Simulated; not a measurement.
# Al2ZnSe4, a composed functional: a self-consistent calculation at fixed positions

Program: an electronic-structure code (development build), plane waves with its own PAW datasets. The cell is a known structure type with other elements put in, at an estimated volume. It was generated, and needn't be a real material.

## Input

Lengths are in Å, energies in eV and positions fractional. Keys for the starting density, mixing and convergence are left out.

```yaml
crystal:
  lattice:
    - [0.0, 5.527325, 0.0]
    - [5.527325, 0.0, 0.0]
    - [2.763663, 2.763663, -5.629164]
  atoms:
    - { symbol: Al, position: [0.5, 0.5, 0.0] }
    - { symbol: Zn, position: [0.0, 0.0, 0.0] }
    - { symbol: Al, position: [0.75, 0.25, 0.5] }
    - { symbol: Se, position: [0.375, 0.375, 0.75] }
    - { symbol: Se, position: [0.625, 0.125, 0.25] }
    - { symbol: Se, position: [0.875, 0.875, 0.75] }
    - { symbol: Se, position: [0.125, 0.625, 0.25] }
kpoints:
  mp_grid: { grid: [4, 4, 3], shift: [0.5, 0.5, 0.0] }
magnetization:
  spin_polarized: false
scf:
  occupations: { method: fermi_dirac }
  lower_state_search: "off"
hamiltonian:
  pseudopotentials: { kind: paw }
  xc: { exchange: { b88: 0.24, rpw86: 0.76 }, correlation: lda }
basis:
  ecutwfc: 420
```

## Result

- Free energy: -26644.4960 eV per cell, -3806.3566 eV per atom (its zero depends on the PAW datasets)
- Energy extrapolated to zero smearing: -26644.4960 eV per cell
- Valence electrons: 82
- k-points at the start of the run: 24
- Spin: not polarised

Electrons near each atom are the smooth valence density's integral over a sphere (radii in Å: Al 1.40, Zn 1.40, Se 1.40). The spheres may overlap, only waves up to 11 Å⁻¹ are summed, and the values aren't ionic charges.

| Atom | Electrons |
|---|---|
| Al 1 | 2.23 |
| Zn 2 | 11.43 |
| Al 3 | 2.23 |
| Se 4 | 15.20 |
| Se 5 | 15.20 |
| Se 6 | 15.20 |
| Se 7 | 15.20 |

Long-wave Fourier components of the smooth valence density, as its integral over the cell times exp(-iG·r), in electrons:

| h k l | d, Å | Re | Im |
|---|---|---|---|
| 0 0 1 | 5.629 | 10.5 | 0.00 |
| 0 1 0 | 4.962 | 8.71 | -1.46 |
| 1 0 0 | 4.962 | 8.71 | 1.46 |
| 0 1 1 | 4.962 | 8.71 | 1.46 |
| 1 0 1 | 4.962 | 8.71 | -1.46 |
| 1 -1 0 | 3.908 | 9.32 | 0.00 |
| 1 1 1 | 3.908 | 9.32 | 0.00 |
| 1 1 0 | 3.210 | 10.0 | 45.8 |
| 1 1 2 | 3.210 | 10.0 | -45.8 |
| 1 -1 1 | 3.210 | 10.0 | 45.8 |
| 1 -1 -1 | 3.210 | 10.0 | -45.8 |
| 0 1 -1 | 3.105 | 8.08 | 0.38 |
| 1 0 -1 | 3.105 | 8.08 | -0.38 |
| 0 1 2 | 3.105 | 8.08 | -0.38 |

This state isn't known to be the ground state.
